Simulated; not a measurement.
# ZnF6Sn, r2SCAN: a self-consistent calculation at fixed positions

Program: an electronic-structure code (development build), plane waves with its own PAW datasets. The cell is strained, with displaced atoms. It was generated, and needn't be a real material.

## Input

Lengths are in Å, energies in eV and positions fractional. Keys for the starting density, mixing and convergence are left out.

```yaml
crystal:
  lattice:
    - [5.354603, -0.13195, -0.063669]
    - [-2.791574, 4.658075, -0.059317]
    - [-2.771546, 1.503846, 4.6521]
  atoms:
    - { symbol: Zn, position: [0.50108, 0.493298, 0.483305] }
    - { symbol: F, position: [0.437625, 0.004145, 0.279766] }
    - { symbol: F, position: [0.935962, 0.139566, 0.236439] }
    - { symbol: F, position: [0.771781, 0.587952, 0.236057] }
    - { symbol: F, position: [0.532839, 0.028553, 0.701351] }
    - { symbol: F, position: [0.999878, 0.849151, 0.728385] }
    - { symbol: F, position: [0.174727, 0.433787, 0.685275] }
    - { symbol: Sn, position: [0.945942, 0.960341, 0.98884] }
kpoints:
  mp_grid: { grid: [4, 4, 4], shift: [0.5, 0.5, 0.0] }
magnetization:
  spin_polarized: false
scf:
  occupations: { method: fermi_dirac }
  lower_state_search: "off"
hamiltonian:
  pseudopotentials: { kind: paw }
  xc: r2scan
basis:
  ecutwfc: 500
```

## Result

- Free energy: -14222.2910 eV per cell, -1777.7864 eV per atom (its zero depends on the PAW datasets)
- Energy extrapolated to zero smearing: -14222.2910 eV per cell
- Valence electrons: 68
- k-points at the start of the run: 32
- Spin: not polarised

Electrons near each atom are the smooth valence density's integral over a sphere (radii in Å: Zn 1.40, F 0.96, Sn 1.40). The spheres may overlap, only waves up to 11 Å⁻¹ are summed, and the values aren't ionic charges.

| Atom | Electrons |
|---|---|
| Zn 1 | 10.44 |
| F 2 | 6.64 |
| F 3 | 6.68 |
| F 4 | 6.77 |
| F 5 | 6.69 |
| F 6 | 6.68 |
| F 7 | 6.63 |
| Sn 8 | 12.36 |

Long-wave Fourier components of the smooth valence density, as the integral over the cell of the density times exp(-iG·r), in electrons:

| h k l | d, Å | Re | Im |
|---|---|---|---|
| 0 0 1 | 4.647 | -4.78 | -0.99 |
| 1 -1 -1 | 4.476 | 6.83 | 1.65 |
| 0 1 0 | 4.409 | 9.41 | 1.76 |
| 1 0 0 | 4.250 | 3.69 | 5.27 |
| 1 -1 0 | 3.908 | 14.3 | -0.46 |
| 1 0 -1 | 3.868 | 9.70 | 2.42 |
| 0 1 1 | 3.761 | 13.3 | 4.09 |
| 0 1 -1 | 2.831 | 17.2 | 1.87 |
| 1 -1 -2 | 2.807 | 14.2 | -0.27 |
| 1 -2 -1 | 2.713 | 2.57 | -2.87 |
| 1 0 1 | 2.707 | 24.2 | 7.90 |
| 2 -1 -1 | 2.674 | -2.46 | -2.92 |
| 1 1 0 | 2.598 | 4.58 | 5.41 |
| 1 0 -2 | 2.419 | -3.29 | 2.85 |

This state isn't known to be the ground state.
